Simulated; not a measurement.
# KSb3Ga2S8Se, LDA: a self-consistent calculation at fixed positions

Program: an electronic-structure code (development build), plane waves with its own PAW datasets. The cell is a crystal's, with a point defect. It was generated, and needn't be a real material.

## Input

Lengths are in Å, energies in eV and positions fractional. Keys for the starting density, mixing and convergence are left out.

```yaml
crystal:
  lattice:
    - [3.943181, 6.901298, 0.059133]
    - [-3.960767, 6.911451, 0.058363]
    - [0.00062, 0.054629, 6.449317]
  atoms:
    - { symbol: K, position: [0.014045, 0.99796, 0.500805] }
    - { symbol: Sb, position: [0.472117, 0.501186, 0.008576] }
    - { symbol: Sb, position: [0.992329, 0.510842, 0.011703] }
    - { symbol: Sb, position: [0.48601, 0.011126, 0.00711] }
    - { symbol: Ga, position: [0.684936, 0.671089, 0.613735] }
    - { symbol: Ga, position: [0.313941, 0.338871, 0.406649] }
    - { symbol: S, position: [0.648042, 0.649983, 0.243497] }
    - { symbol: S, position: [0.342328, 0.319657, 0.76336] }
    - { symbol: S, position: [0.810628, 0.362005, 0.7897] }
    - { symbol: S, position: [0.81821, 0.842489, 0.734453] }
    - { symbol: S, position: [0.350845, 0.806773, 0.766139] }
    - { symbol: S, position: [0.174721, 0.658495, 0.246249] }
    - { symbol: S, position: [0.636459, 0.194271, 0.246038] }
    - { symbol: S, position: [0.153329, 0.173524, 0.22394] }
    - { symbol: Se, position: [0.980835, 0.60104, 0.453822] }
kpoints:
  mp_grid: { grid: [3, 3, 3], shift: [0.0, 0.5, 0.5] }
magnetization:
  spin_polarized: false
scf:
  occupations: { method: fermi_dirac, width: 0.0138 }
  lower_state_search: "off"
hamiltonian:
  pseudopotentials: { kind: paw }
  xc: lda
basis:
  ecutwfc: 420
```

## Result

- Free energy: -40259.9432 eV per cell, -2683.9962 eV per atom (its zero depends on the PAW datasets)
- Energy extrapolated to zero smearing: -40259.9411 eV per cell
- Valence electrons: 144
- k-points at the start of the run: 14
- Spin: not polarised

Electrons near each atom are the smooth valence density's integral over a sphere (radii in Å: K 1.40, Sb 1.40, Ga 1.40, S 1.32, Se 1.40). The spheres may overlap, only waves up to 11 Å⁻¹ are summed, and the values aren't ionic charges.

| Atom | Electrons |
|---|---|
| K 1 | 7.93 |
| Sb 2 | 13.07 |
| Sb 3 | 12.93 |
| Sb 4 | 12.90 |
| Ga 5 | 12.30 |
| Ga 6 | 12.19 |
| S 7 | 5.25 |
| S 8 | 5.32 |
| S 9 | 5.21 |
| S 10 | 5.31 |
| S 11 | 5.24 |
| S 12 | 5.46 |
| S 13 | 5.23 |
| S 14 | 5.23 |
| Se 15 | 15.37 |

Long-wave Fourier components of the smooth valence density, as its integral over the cell times exp(-iG·r), in electrons:

| h k l | d, Å | Re | Im |
|---|---|---|---|
| 1 1 0 | 6.906 | -31.5 | 8.51 |
| 0 1 0 | 6.868 | -31.6 | 8.86 |
| 1 0 0 | 6.852 | -2.96 | -1.54 |
| 0 0 1 | 6.449 | 1.56 | -5.25 |
| 1 1 1 | 4.754 | 15.6 | -4.82 |
| 0 1 1 | 4.721 | -10.4 | -4.08 |
| 1 0 1 | 4.716 | -37.1 | -7.62 |
| 0 1 -1 | 4.682 | 10.3 | -13.4 |
| 1 0 -1 | 4.676 | -11.1 | 1.39 |
| 1 1 -1 | 4.674 | -8.67 | -8.73 |
| 1 2 0 | 3.983 | 20.9 | -12.6 |
| 2 1 0 | 3.974 | 4.08 | 0.36 |
| 1 -1 0 | 3.952 | 7.12 | -10.0 |
| 2 2 0 | 3.453 | 21.1 | -8.91 |

This state isn't known to be the ground state.
